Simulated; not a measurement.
# Ni8W2, r2SCAN: a self-consistent calculation at fixed positions

Program: an electronic-structure code (development build), plane waves with its own PAW datasets. The cell is disordered. It was generated, and needn't be a real material.

## Input

Lengths are in Å, energies in eV and positions fractional. Keys for the starting density, mixing and convergence are left out.

```yaml
crystal:
  lattice:
    - [4.826581, -0.348574, -0.579531]
    - [0.097138, 5.01734, 0.088613]
    - [0.898157, 0.132528, 5.254608]
  atoms:
    - { symbol: Ni, position: [0.170176, 0.844505, 0.470402] }
    - { symbol: Ni, position: [0.023926, 0.217762, 0.277998] }
    - { symbol: Ni, position: [0.368716, 0.539626, 0.236927] }
    - { symbol: Ni, position: [0.274801, 0.491098, 0.72576] }
    - { symbol: Ni, position: [0.754908, 0.813106, 0.292466] }
    - { symbol: Ni, position: [0.69049, 0.40924, 0.504201] }
    - { symbol: Ni, position: [0.510163, 0.02225, 0.699893] }
    - { symbol: Ni, position: [0.40772, 0.03207, 0.120332] }
    - { symbol: W, position: [0.974679, 0.9859, 0.877886] }
    - { symbol: W, position: [0.775051, 0.471747, 0.954762] }
kpoints:
  mp_grid: { grid: [4, 4, 4], shift: [0.0, 0.0, 0.0] }
magnetization:
  spin_polarized: false
scf:
  occupations: { method: fermi_dirac }
  lower_state_search: "off"
hamiltonian:
  pseudopotentials: { kind: paw }
  xc: r2scan
basis:
  ecutwfc: 500
```

## Result

- Free energy: -67551.0812 eV per cell, -6755.1081 eV per atom (its zero depends on the PAW datasets)
- Energy extrapolated to zero smearing: -67550.8653 eV per cell
- Valence electrons: 172
- k-points at the start of the run: 36
- Spin: not polarised

Electrons near each atom are the smooth valence density's integral over a sphere (radii in Å: Ni 1.38, W 1.40). The spheres may overlap, only waves up to 11 Å⁻¹ are summed, and the values aren't ionic charges.

| Atom | Electrons |
|---|---|
| Ni 1 | 18.18 |
| Ni 2 | 18.15 |
| Ni 3 | 18.03 |
| Ni 4 | 17.66 |
| Ni 5 | 18.12 |
| Ni 6 | 18.04 |
| Ni 7 | 17.88 |
| Ni 8 | 18.03 |
| W 9 | 12.46 |
| W 10 | 12.42 |

Long-wave Fourier components of the smooth valence density, as the integral over the cell of the density times exp(-iG·r), in electrons:

| h k l | d, Å | Re | Im |
|---|---|---|---|
| 0 0 1 | 5.320 | -15.0 | -19.3 |
| 0 1 0 | 5.006 | 5.08 | 0.38 |
| 1 0 0 | 4.860 | -12.3 | -8.59 |
| 0 1 1 | 3.737 | 13.1 | -10.2 |
| 1 0 1 | 3.682 | 1.55 | -7.57 |
| 1 -1 0 | 3.590 | 0.07 | -0.26 |
| 0 1 -1 | 3.561 | 1.75 | -4.09 |
| 1 0 -1 | 3.501 | -4.72 | 7.53 |
| 1 1 0 | 3.392 | 7.89 | -4.68 |
| 1 -1 1 | 2.980 | 14.9 | -13.5 |
| 1 -1 -1 | 2.972 | -5.30 | 29.3 |
| 1 1 1 | 2.953 | -39.5 | -1.64 |
| 1 1 -1 | 2.776 | -1.26 | -0.88 |
| 0 0 2 | 2.660 | -27.2 | -1.79 |

This state isn't known to be the ground state. Spin polarisation was switched off, and a magnetic state may lie much lower.
